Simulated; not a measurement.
# Cu2Si2SrPbLiPd2, r2SCAN +U: a self-consistent calculation at fixed positions

Program: an electronic-structure code (development build), plane waves with its own PAW datasets. The cell is a stack of two films. It was generated, and needn't be a real material.

## Input

Lengths are in Å, energies in eV and positions fractional. Keys for the starting density, mixing and convergence are left out.

```yaml
crystal:
  lattice:
    - [4.46485, -0.00709, -0.009226]
    - [2.240018, -4.775981, -0.00697]
    - [-0.017477, 0.004169, 8.393042]
  atoms:
    - { symbol: Cu, position: [0.032761, 0.997305, 0.406483], spin: 1.0 }
    - { symbol: Cu, position: [0.654208, 0.840346, 0.136133], spin: 1.0 }
    - { symbol: Si, position: [0.640453, 0.792924, 0.455972], spin: 0.0 }
    - { symbol: Si, position: [0.992798, 0.086424, 0.071334], spin: 0.0 }
    - { symbol: Sr, position: [0.313699, 0.428408, 0.258259], spin: 0.0 }
    - { symbol: Pb, position: [0.42143, 0.974089, 0.686981], spin: 0.0 }
    - { symbol: Li, position: [0.105378, 0.606539, 0.891913], spin: 0.0 }
    - { symbol: Pd, position: [0.771151, 0.284211, 0.785881], spin: 1.0 }
    - { symbol: Pd, position: [0.10012, 0.631768, 0.594799], spin: 1.0 }
kpoints:
  mp_grid: { grid: [5, 4, 2], shift: [0.0, 0.0, 0.5] }
magnetization:
  spin_polarized: true
scf:
  occupations: { method: fermi_dirac }
hamiltonian:
  pseudopotentials: { kind: paw }
  xc: r2scan
  hubbard:
    projectors: all-electron-ortho-atomic
    sites: [{ species: Cu, l: d, u_eff: 4.27 }]
basis:
  ecutwfc: 500
```

## Result

- Free energy: -44190.9270 eV per cell, -4910.1030 eV per atom (its zero depends on the PAW datasets)
- Energy extrapolated to zero smearing: -44190.8795 eV per cell
- Valence electrons: 109
- k-points at the start of the run: 20
- Spin: collinear, with every site's spin moment under 0.01 μB

Electrons near each atom are the smooth valence density's integral over a sphere (radii in Å: Cu 1.40, Si 1.40, Sr 1.40, Pb 1.40, Li 1.40, Pd 1.40). The spheres may overlap, only waves up to 11 Å⁻¹ are summed, and the values aren't ionic charges.

| Atom | Electrons |
|---|---|
| Cu 1 | 18.63 |
| Cu 2 | 18.46 |
| Si 3 | 3.96 |
| Si 4 | 3.07 |
| Sr 5 | 8.10 |
| Pb 6 | 12.32 |
| Li 7 | 2.66 |
| Pd 8 | 17.16 |
| Pd 9 | 17.53 |

Long-wave Fourier components of the smooth valence density, as its integral over the cell times exp(-iG·r), in electrons:

| h k l | d, Å | Re | Im |
|---|---|---|---|
| 0 0 1 | 8.393 | -16.9 | 4.35 |
| 0 1 0 | 4.772 | 17.9 | 12.2 |
| 0 0 2 | 4.197 | -13.2 | -12.9 |
| 0 1 -1 | 4.150 | -17.5 | 6.21 |
| 0 1 1 | 4.147 | 9.13 | -16.8 |
| 1 1 0 | 4.049 | 2.79 | 6.14 |
| 1 0 0 | 4.039 | 11.5 | 5.91 |
| 1 1 -1 | 3.653 | -17.8 | -14.5 |
| 1 0 -1 | 3.644 | -19.7 | 19.0 |
| 1 1 1 | 3.641 | -10.1 | 1.29 |
| 1 0 1 | 3.635 | -20.9 | 21.8 |
| 0 1 -2 | 3.153 | -21.1 | 10.3 |
| 0 1 2 | 3.150 | 28.0 | 18.7 |
| 1 1 -2 | 2.920 | -7.57 | -30.7 |

This state isn't known to be the ground state.
